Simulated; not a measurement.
# CuO2Al, a composed functional: a self-consistent calculation at fixed positions

Program: an electronic-structure code (development build), plane waves with its own PAW datasets. The cell is a crystal's, with a point defect. It was generated, and needn't be a real material.

## Input

Lengths are in Å, energies in eV and positions fractional. Keys for the starting density, mixing and convergence are left out.

```yaml
crystal:
  lattice:
    - [0.01384, -1.562347, 2.472715]
    - [0.773344, -1.396647, -2.479901]
    - [5.252909, 1.233487, 2.415029]
  atoms:
    - { symbol: Cu, position: [0.490626, 0.497027, 0.497547] }
    - { symbol: O, position: [0.874387, 0.11176, 0.367322] }
    - { symbol: O, position: [0.135348, 0.894189, 0.639922] }
    - { symbol: Al, position: [0.995066, 0.004729, 0.007838] }
kpoints:
  mp_grid: { grid: [7, 7, 3], shift: [0.5, 0.0, 0.5] }
magnetization:
  spin_polarized: false
scf:
  occupations: { method: fermi_dirac }
  lower_state_search: "off"
hamiltonian:
  pseudopotentials: { kind: paw }
  xc: { exchange: { b88: 0.36, rpw86: 0.64 }, correlation: pbe }
basis:
  ecutwfc: 420
```

## Result

- Free energy: -8331.7161 eV per cell, -2082.9290 eV per atom (its zero depends on the PAW datasets)
- Energy extrapolated to zero smearing: -8331.6747 eV per cell
- Valence electrons: 34
- k-points at the start of the run: 74
- Spin: not polarised

Electrons near each atom are the smooth valence density's integral over a sphere (radii in Å: Cu 1.40, O 0.95, Al 1.40). The spheres may overlap, only waves up to 11 Å⁻¹ are summed, and the values aren't ionic charges.

| Atom | Electrons |
|---|---|
| Cu 1 | 20.22 |
| O 2 | 5.75 |
| O 3 | 5.72 |
| Al 4 | 2.08 |

Long-wave Fourier components of the smooth valence density, as its integral over the cell times exp(-iG·r), in electrons:

| h k l | d, Å | Re | Im |
|---|---|---|---|
| 0 0 1 | 5.702 | -22.7 | -0.18 |
| 0 0 2 | 2.851 | 13.2 | 0.45 |
| 0 1 0 | 2.606 | -7.07 | -0.38 |
| 1 0 0 | 2.567 | -7.78 | -0.94 |
| 1 0 1 | 2.499 | 14.0 | 0.92 |
| 0 1 -1 | 2.482 | 13.0 | 0.05 |
| 1 -1 1 | 2.472 | -7.54 | -0.92 |
| 1 -1 0 | 2.419 | 13.5 | 0.52 |
| 0 1 1 | 2.272 | 5.42 | 0.71 |
| 1 0 -1 | 2.209 | 5.28 | 0.58 |
| 1 -1 2 | 2.143 | 5.23 | 1.23 |
| 1 0 2 | 2.085 | -17.0 | -0.65 |
| 0 1 -2 | 2.046 | -16.3 | 0.02 |
| 1 -1 -1 | 2.042 | -16.6 | -0.35 |

This state isn't known to be the ground state.
